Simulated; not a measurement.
# Y7O8Cl8, r2SCAN: a self-consistent calculation at fixed positions

Program: an electronic-structure code (development build), plane waves with its own PAW datasets. The cell is a crystal's, with a point defect. It was generated, and needn't be a real material.

## Input

Lengths are in Å, energies in eV and positions fractional. Keys for the starting density, mixing and convergence are left out.

```yaml
crystal:
  lattice:
    - [4.032721, 3.937841, -6.692112]
    - [0.089544, 7.94143, 0.091876]
    - [3.888188, 0.122418, 6.679028]
  atoms:
    - { symbol: "Y", position: [0.390385, 0.060644, 0.57928] }
    - { symbol: "Y", position: [0.418759, 0.523096, 0.60808] }
    - { symbol: "Y", position: [0.913888, 0.785672, 0.081187] }
    - { symbol: "Y", position: [0.322557, 0.326245, 0.135779] }
    - { symbol: "Y", position: [0.308001, 0.835106, 0.133539] }
    - { symbol: "Y", position: [0.843239, 0.079148, 0.664301] }
    - { symbol: "Y", position: [0.876033, 0.585279, 0.694339] }
    - { symbol: O, position: [0.996513, 0.973093, 0.013278] }
    - { symbol: O, position: [0.012895, 0.496891, 0.040043] }
    - { symbol: O, position: [0.477774, 0.263301, 0.515892] }
    - { symbol: O, position: [0.522115, 0.749467, 0.489502] }
    - { symbol: O, position: [0.291624, 0.139798, 0.261338] }
    - { symbol: O, position: [0.22683, 0.644774, 0.253832] }
    - { symbol: O, position: [0.735657, 0.368715, 0.748347] }
    - { symbol: O, position: [0.737556, 0.886304, 0.73368] }
    - { symbol: Cl, position: [0.166269, 0.139357, 0.819217] }
    - { symbol: Cl, position: [0.214555, 0.645864, 0.828695] }
    - { symbol: Cl, position: [0.661698, 0.428074, 0.29642] }
    - { symbol: Cl, position: [0.73242, 0.869533, 0.327312] }
    - { symbol: Cl, position: [0.054628, 0.468642, 0.432979] }
    - { symbol: Cl, position: [0.07793, 0.9373, 0.442052] }
    - { symbol: Cl, position: [0.55918, 0.212489, 0.914621] }
    - { symbol: Cl, position: [0.572502, 0.718006, 0.907884] }
kpoints:
  mp_grid: { grid: [3, 3, 3], shift: [0.0, 0.0, 0.5] }
magnetization:
  spin_polarized: false
scf:
  occupations: { method: fermi_dirac, width: 0.0192 }
  lower_state_search: "off"
hamiltonian:
  pseudopotentials: { kind: paw }
  xc: r2scan
basis:
  ecutwfc: 500
```

## Result

- Free energy: -40277.0967 eV per cell, -1751.1781 eV per atom (its zero depends on the PAW datasets)
- Energy extrapolated to zero smearing: -40277.0821 eV per cell
- Valence electrons: 181
- k-points at the start of the run: 14
- Spin: not polarised

Electrons near each atom are the smooth valence density's integral over a sphere (radii in Å: Y 1.40, O 0.95, Cl 1.28). The spheres may overlap, only waves up to 11 Å⁻¹ are summed, and the values aren't ionic charges.

| Atom | Electrons |
|---|---|
| Y 1 | 8.83 |
| Y 2 | 8.92 |
| Y 3 | 9.14 |
| Y 4 | 9.14 |
| Y 5 | 8.82 |
| Y 6 | 8.75 |
| Y 7 | 8.72 |
| O 8 | 5.71 |
| O 9 | 5.67 |
| O 10 | 5.71 |
| O 11 | 5.54 |
| O 12 | 5.73 |
| O 13 | 5.68 |
| O 14 | 5.55 |
| O 15 | 5.73 |
| Cl 16 | 6.30 |
| Cl 17 | 6.31 |
| Cl 18 | 6.17 |
| Cl 19 | 6.24 |
| Cl 20 | 6.25 |
| Cl 21 | 6.25 |
| Cl 22 | 6.26 |
| Cl 23 | 6.24 |

Long-wave Fourier components of the smooth valence density, as the integral over the cell of the density times exp(-iG·r), in electrons:

| h k l | d, Å | Re | Im |
|---|---|---|---|
| 1 1 0 | 6.889 | -4.07 | 14.9 |
| 0 1 0 | 6.841 | 0.74 | 10.5 |
| 1 0 0 | 6.836 | -3.86 | -8.16 |
| 0 0 1 | 6.745 | -4.18 | 7.74 |
| 1 0 -1 | 6.707 | 39.5 | -3.86 |
| 0 1 1 | 5.625 | 6.91 | 8.37 |
| 1 1 -1 | 5.451 | -3.05 | 1.28 |
| 1 1 1 | 4.367 | 4.00 | 8.94 |
| 1 -1 -1 | 4.322 | 6.99 | -1.72 |
| 2 1 -1 | 4.264 | -12.3 | 4.17 |
| 0 1 -1 | 4.261 | -5.75 | 6.26 |
| 1 2 0 | 3.969 | 6.80 | 1.45 |
| 2 1 0 | 3.966 | -5.38 | 5.91 |
| 1 -1 0 | 3.939 | 8.87 | -10.2 |

This state isn't known to be the ground state.
